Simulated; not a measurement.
# Hf4P4, r2SCAN: a self-consistent calculation at fixed positions

Program: an electronic-structure code (development build), plane waves with its own PAW datasets. The cell is a known structure type with other elements put in, at an estimated volume. It was generated, and needn't be a real material.

## Input

Lengths are in Å, energies in eV and positions fractional. Keys for the starting density, mixing and convergence are left out.

```yaml
crystal:
  lattice:
    - [6.305897, 0.0, 0.0]
    - [0.0, 5.606663, 0.0]
    - [0.0, 0.0, 3.382118]
  atoms:
    - { symbol: Hf, position: [0.2, 0.005, 0.25] }
    - { symbol: Hf, position: [0.8, 0.995, 0.75] }
    - { symbol: Hf, position: [0.7, 0.495, 0.75] }
    - { symbol: Hf, position: [0.3, 0.505, 0.25] }
    - { symbol: P, position: [0.57, 0.19, 0.25] }
    - { symbol: P, position: [0.43, 0.81, 0.75] }
    - { symbol: P, position: [0.07, 0.31, 0.75] }
    - { symbol: P, position: [0.93, 0.69, 0.25] }
kpoints:
  mp_grid: { grid: [3, 3, 5], shift: [0.5, 0.5, 0.5] }
magnetization:
  spin_polarized: false
scf:
  occupations: { method: gaussian, width: 0.2193 }
  lower_state_search: "off"
hamiltonian:
  pseudopotentials: { kind: paw }
  xc: r2scan
basis:
  ecutwfc: 500
```

## Result

- Free energy: -65974.7098 eV per cell, -8246.8387 eV per atom (its zero depends on the PAW datasets)
- Energy extrapolated to zero smearing: -65974.6538 eV per cell
- Valence electrons: 124
- k-points at the start of the run: 12
- Spin: not polarised

Electrons near each atom are the smooth valence density's integral over a sphere (radii in Å: Hf 1.40, P 1.39). The spheres may overlap, only waves up to 11 Å⁻¹ are summed, and the values aren't ionic charges.

| Atom | Electrons |
|---|---|
| Hf 1 | 24.61 |
| Hf 2 | 24.61 |
| Hf 3 | 24.61 |
| Hf 4 | 24.61 |
| P 5 | 5.29 |
| P 6 | 5.29 |
| P 7 | 5.29 |
| P 8 | 5.29 |

Long-wave Fourier components of the smooth valence density, as the integral over the cell of the density times exp(-iG·r), in electrons:

| h k l | d, Å | Re | Im |
|---|---|---|---|
| 1 1 0 | 4.190 | 21.7 | 0.00 |
| 1 -1 0 | 4.190 | 21.7 | 0.00 |
| 2 0 0 | 3.153 | -53.2 | 0.00 |
| 1 0 1 | 2.981 | -63.2 | 0.00 |
| 1 0 -1 | 2.981 | 63.2 | 0.00 |
| 0 2 0 | 2.803 | 61.5 | 0.00 |
| 2 1 0 | 2.748 | -5.64 | 0.00 |
| 2 -1 0 | 2.748 | 5.64 | 0.00 |
| 1 1 1 | 2.632 | 3.89 | 0.00 |
| 1 1 -1 | 2.632 | -3.89 | 0.00 |
| 1 -1 1 | 2.632 | -3.89 | 0.00 |
| 1 -1 -1 | 2.632 | 3.89 | 0.00 |
| 1 2 0 | 2.562 | -2.21 | 0.00 |
| 1 -2 0 | 2.562 | 2.21 | 0.00 |

This state isn't known to be the ground state.
